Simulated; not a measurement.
# YbB2, PBE: a self-consistent calculation at fixed positions

Program: an electronic-structure code (development build), plane waves with its own PAW datasets. The cell is strained, with displaced atoms. It was generated, and needn't be a real material.

## Input

Lengths are in Å, energies in eV and positions fractional. Keys for the starting density, mixing and convergence are left out.

```yaml
crystal:
  lattice:
    - [1.76786, 2.95729, -0.125556]
    - [-1.542839, 2.827374, -0.089575]
    - [-0.041307, -0.142594, 3.64901]
  atoms:
    - { symbol: Yb, position: [0.029475, 0.997686, 0.956442] }
    - { symbol: B, position: [0.346392, 0.349245, 0.500589] }
    - { symbol: B, position: [0.663261, 0.644546, 0.522669] }
kpoints:
  mp_grid: { grid: [6, 6, 5], shift: [0.0, 0.5, 0.5] }
magnetization:
  spin_polarized: false
scf:
  occupations: { method: fermi_dirac }
  lower_state_search: "off"
hamiltonian:
  pseudopotentials: { kind: paw }
  xc: pbe
basis:
  ecutwfc: 420
```

## Result

- Free energy: -14107.4713 eV per cell, -4702.4904 eV per atom (its zero depends on the PAW datasets)
- Energy extrapolated to zero smearing: -14107.4022 eV per cell
- Valence electrons: 30
- k-points at the start of the run: 90
- Spin: not polarised

Electrons near each atom are the smooth valence density's integral over a sphere (radii in Å: Yb 1.40, B 1.15). The spheres may overlap, only waves up to 11 Å⁻¹ are summed, and the values aren't ionic charges.

| Atom | Electrons |
|---|---|
| Yb 1 | 22.38 |
| B 2 | 2.98 |
| B 3 | 2.99 |

Long-wave Fourier components of the smooth valence density, as its integral over the cell times exp(-iG·r), in electrons:

| h k l | d, Å | Re | Im |
|---|---|---|---|
| 0 0 1 | 3.641 | 13.9 | 5.24 |
| 1 0 0 | 2.965 | 14.5 | -2.96 |
| 1 1 0 | 2.880 | 14.9 | -2.71 |
| 0 1 0 | 2.775 | 14.1 | 0.20 |
| 1 0 -1 | 2.363 | 13.5 | -6.06 |
| 1 1 -1 | 2.346 | 12.9 | -5.86 |
| 1 0 1 | 2.240 | 13.9 | 1.07 |
| 0 1 -1 | 2.230 | 13.7 | -3.24 |
| 0 1 1 | 2.185 | 13.1 | 3.58 |
| 1 1 1 | 2.180 | 13.3 | 1.26 |
| 0 0 2 | 1.820 | 9.54 | 5.35 |
| 2 1 0 | 1.718 | 9.49 | -3.44 |
| 1 -1 0 | 1.651 | 9.35 | -1.85 |
| 1 2 0 | 1.607 | 8.86 | -1.38 |

This state isn't known to be the ground state.
